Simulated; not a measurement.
# Li4Sb6Lu6, PBE: a self-consistent calculation at fixed positions

Program: an electronic-structure code (development build), plane waves with its own PAW datasets. The cell is a known structure type with other elements put in, at an estimated volume. It was generated, and needn't be a real material.

## Input

Lengths are in Å, energies in eV and positions fractional. Keys for the starting density, mixing and convergence are left out.

```yaml
crystal:
  lattice:
    - [4.196107, 0.0, 0.0]
    - [2.098053, -5.551177, 0.0]
    - [0.0, 0.0, -14.893477]
  atoms:
    - { symbol: Li, position: [0.711, 0.578, 0.92] }
    - { symbol: Li, position: [0.289, 0.422, 0.42] }
    - { symbol: Li, position: [0.289, 0.422, 0.08] }
    - { symbol: Li, position: [0.711, 0.578, 0.58] }
    - { symbol: Sb, position: [0.127, 0.746, 0.956] }
    - { symbol: Sb, position: [0.873, 0.254, 0.456] }
    - { symbol: Sb, position: [0.873, 0.254, 0.044] }
    - { symbol: Sb, position: [0.127, 0.746, 0.544] }
    - { symbol: Lu, position: [0.428, 0.144, 0.895] }
    - { symbol: Lu, position: [0.572, 0.856, 0.395] }
    - { symbol: Lu, position: [0.572, 0.856, 0.105] }
    - { symbol: Lu, position: [0.428, 0.144, 0.605] }
    - { symbol: Lu, position: [0.138, 0.724, 0.75] }
    - { symbol: Lu, position: [0.862, 0.276, 0.25] }
    - { symbol: Sb, position: [0.836, 0.328, 0.75] }
    - { symbol: Sb, position: [0.164, 0.672, 0.25] }
kpoints:
  mp_grid: { grid: [5, 3, 2], shift: [0.5, 0.5, 0.0] }
magnetization:
  spin_polarized: false
scf:
  occupations: { method: fermi_dirac }
  lower_state_search: "off"
hamiltonian:
  pseudopotentials: { kind: paw }
  xc: pbe
basis:
  ecutwfc: 420
```

## Result

- Free energy: -128130.4188 eV per cell, -8008.1512 eV per atom (its zero depends on the PAW datasets)
- Energy extrapolated to zero smearing: -128130.2765 eV per cell
- Valence electrons: 252
- k-points at the start of the run: 16
- Spin: not polarised

Electrons near each atom are the smooth valence density's integral over a sphere (radii in Å: Li 1.40, Sb 1.40, Lu 1.40). The spheres may overlap, only waves up to 11 Å⁻¹ are summed, and the values aren't ionic charges.

| Atom | Electrons |
|---|---|
| Li 1 | 3.37 |
| Li 2 | 3.37 |
| Li 3 | 3.37 |
| Li 4 | 3.37 |
| Sb 5 | 13.41 |
| Sb 6 | 13.41 |
| Sb 7 | 13.41 |
| Sb 8 | 13.41 |
| Lu 9 | 22.84 |
| Lu 10 | 22.84 |
| Lu 11 | 22.84 |
| Lu 12 | 22.84 |
| Lu 13 | 22.80 |
| Lu 14 | 22.80 |
| Sb 15 | 13.27 |
| Sb 16 | 13.27 |

Long-wave Fourier components of the smooth valence density, as its integral over the cell times exp(-iG·r), in electrons:

| h k l | d, Å | Re | Im |
|---|---|---|---|
| 0 0 2 | 7.447 | 1.52 | 0.00 |
| 0 1 0 | 5.551 | 25.0 | 0.00 |
| 0 1 1 | 5.202 | 5.02 | 0.00 |
| 0 1 -1 | 5.202 | -5.02 | 0.00 |
| 0 1 2 | 4.451 | 24.7 | 0.00 |
| 0 1 -2 | 4.451 | 24.7 | 0.00 |
| 1 0 0 | 3.925 | -6.15 | 0.00 |
| 1 1 0 | 3.925 | -6.14 | 0.00 |
| 1 0 1 | 3.796 | 36.2 | 0.00 |
| 1 0 -1 | 3.796 | -36.2 | 0.00 |
| 1 1 1 | 3.796 | -36.2 | 0.00 |
| 1 1 -1 | 3.796 | 36.2 | 0.00 |
| 0 0 4 | 3.723 | 7.36 | 0.00 |
| 0 1 3 | 3.700 | 39.7 | 0.00 |

This state isn't known to be the ground state.
